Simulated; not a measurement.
# Pt2Ge2Tm, LDA: a self-consistent calculation at fixed positions

Program: an electronic-structure code (development build), plane waves with its own PAW datasets. The cell is a known structure type with other elements put in, then strained and with its atoms displaced. It was generated, and needn't be a real material.

## Input

Lengths are in Å, energies in eV and positions fractional. Keys for the starting density, mixing and convergence are left out.

```yaml
crystal:
  lattice:
    - [-0.125585, 4.097639, -0.039664]
    - [4.457073, -0.125585, 0.047999]
    - [2.108307, 2.033491, -5.03796]
  atoms:
    - { symbol: Pt, position: [0.774589, 0.26864, 0.436274] }
    - { symbol: Pt, position: [0.26948, 0.73162, 0.537048] }
    - { symbol: Ge, position: [0.356796, 0.418967, 0.252914] }
    - { symbol: Ge, position: [0.628783, 0.638431, 0.73953] }
    - { symbol: Tm, position: [0.038063, 0.993408, 0.993026] }
kpoints:
  mp_grid: { grid: [5, 5, 4], shift: [0.0, 0.0, 0.0] }
magnetization:
  spin_polarized: false
scf:
  occupations: { method: tetrahedron }
  lower_state_search: "off"
hamiltonian:
  pseudopotentials: { kind: paw }
  xc: lda
basis:
  ecutwfc: 420
```

## Result

- Free energy: -45606.0891 eV per cell, -9121.2178 eV per atom (its zero depends on the PAW datasets)
- Valence electrons: 87
- k-points at the start of the run: 51
- Spin: not polarised

Electrons near each atom are the smooth valence density's integral over a sphere (radii in Å: Pt 1.40, Ge 1.40, Tm 1.40). The spheres may overlap, only waves up to 11 Å⁻¹ are summed, and the values aren't ionic charges.

| Atom | Electrons |
|---|---|
| Pt 1 | 17.29 |
| Pt 2 | 17.33 |
| Ge 3 | 13.71 |
| Ge 4 | 13.62 |
| Tm 5 | 20.88 |

Long-wave Fourier components of the smooth valence density, as its integral over the cell times exp(-iG·r), in electrons:

| h k l | d, Å | Re | Im |
|---|---|---|---|
| 0 0 1 | 5.041 | -9.63 | -1.54 |
| 0 1 0 | 4.104 | -1.96 | 3.87 |
| 0 1 1 | 4.040 | -0.57 | 3.21 |
| 1 0 1 | 3.816 | 9.44 | -4.98 |
| 1 0 0 | 3.768 | 3.42 | -4.90 |
| 1 -1 0 | 3.104 | 12.3 | 3.00 |
| 1 1 1 | 2.928 | 13.4 | -3.33 |
| 0 1 -1 | 2.710 | 35.0 | -3.17 |
| 1 -1 1 | 2.678 | 34.1 | -3.91 |
| 0 1 2 | 2.655 | 38.5 | 1.53 |
| 1 0 2 | 2.620 | 16.1 | -1.32 |
| 1 -1 -1 | 2.610 | 28.0 | -9.42 |
| 1 0 -1 | 2.574 | 21.5 | -2.35 |
| 1 1 0 | 2.533 | 32.1 | -5.38 |

This state isn't known to be the ground state.
